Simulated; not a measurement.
# O2Sm2I2, LDA +U with spin-orbit coupling: a self-consistent calculation at fixed positions

Program: an electronic-structure code (development build), plane waves with its own PAW datasets. The cell is a known structure type with other elements put in, at an estimated volume. It was generated, and needn't be a real material.

## Input

Lengths are in Å, energies in eV and positions fractional. Keys for the starting density, mixing and convergence are left out.

```yaml
crystal:
  lattice:
    - [4.152955, 0.0, 0.0]
    - [0.0, 4.152955, 0.0]
    - [0.0, 0.0, 9.424368]
  atoms:
    - { symbol: O, position: [0.0, 0.0, 0.0] }
    - { symbol: O, position: [0.5, 0.5, 0.0] }
    - { symbol: Sm, position: [0.0, 0.5, 0.1311], spin: 5, spin_axis: [0.0, 0.0, 1.0] }
    - { symbol: Sm, position: [0.5, 0.0, 0.8689], spin: -5, spin_axis: [0.0, 0.0, 1.0] }
    - { symbol: I, position: [0.0, 0.5, 0.6699] }
    - { symbol: I, position: [0.5, 0.0, 0.3301] }
kpoints:
  mp_grid: { grid: [4, 4, 2], shift: [0.0, 0.0, 0.5] }
magnetization:
  noncollinear: true
  spin_orbit: true
scf:
  occupations: { method: gaussian, width: 0.0238 }
hamiltonian:
  pseudopotentials: { kind: paw_fr }
  xc: lda
  hubbard:
    projectors: all-electron-ortho-atomic
    sites: [{ species: Sm, l: f, u: 4.53, j: 0.79 }]
basis:
  ecutwfc: 420
```

## Result

- Free energy: -31950.4697 eV per cell, -5325.0783 eV per atom (its zero depends on the PAW datasets)
- Energy extrapolated to zero smearing: -31950.4697 eV per cell
- Valence electrons: 78
- k-points at the start of the run: 32 (the crystal's symmetry wasn't imposed)
- Spin: spinor wavefunctions
- Total spin moment of the cell: about (-3.5, 3.5, 0.0) μB

Electrons near each atom are the smooth valence density's integral over a sphere (radii in Å: O 0.95, Sm 1.40, I 1.40). The spheres may overlap, only waves up to 11 Å⁻¹ are summed, and the values aren't ionic charges. The spin moments are the program's own, under a smooth weight round each atom that overlaps its neighbours', so an atom can show some of a neighbour's spin and they needn't add up to the total.

| Atom | Electrons | Spin moment (x, y, z), μB |
|---|---|---|
| O 1 | 5.61 | -0.02, 0.02, 0.00 |
| O 2 | 5.61 | -0.02, 0.02, 0.00 |
| Sm 3 | 13.49 | -1.65, 1.67, 3.49 |
| Sm 4 | 13.49 | -1.65, 1.67, -3.49 |
| I 5 | 15.10 | 0.01, -0.01, 0.01 |
| I 6 | 15.10 | 0.01, -0.01, -0.01 |

Eigenvalues of the Hubbard occupation matrices (spin and orbital together):

- Sm 3 4f: 0.01 0.01 0.01 0.01 0.01 0.01 0.02 0.02 0.04 1.00 1.00 1.00 1.00 1.00
- Sm 4 4f: 0.01 0.01 0.01 0.01 0.01 0.01 0.02 0.02 0.04 1.00 1.00 1.00 1.00 1.00

Long-wave Fourier components of the smooth valence density, as its integral over the cell times exp(-iG·r), in electrons:

| h k l | d, Å | Re | Im |
|---|---|---|---|
| 0 0 1 | 9.424 | 16.3 | 0.00 |
| 0 0 2 | 4.712 | -5.20 | 0.00 |
| 0 1 1 | 3.800 | 0.00 | -6.02 |
| 0 1 -1 | 3.800 | 0.00 | 6.02 |
| 1 0 1 | 3.800 | 0.00 | 6.02 |
| 1 0 -1 | 3.800 | 0.00 | -6.02 |
| 0 0 3 | 3.142 | 16.2 | 0.00 |
| 0 1 2 | 3.116 | 0.00 | 35.4 |
| 0 1 -2 | 3.116 | 0.00 | -35.4 |
| 1 0 2 | 3.116 | 0.00 | -35.4 |
| 1 0 -2 | 3.116 | 0.00 | 35.4 |
| 1 1 0 | 2.937 | -27.6 | 0.00 |
| 1 -1 0 | 2.937 | -27.6 | 0.00 |
| 1 1 1 | 2.804 | 6.89 | 0.00 |

This state isn't known to be the ground state. An open f shell has many self-consistent states, and a run often ends in a higher one.
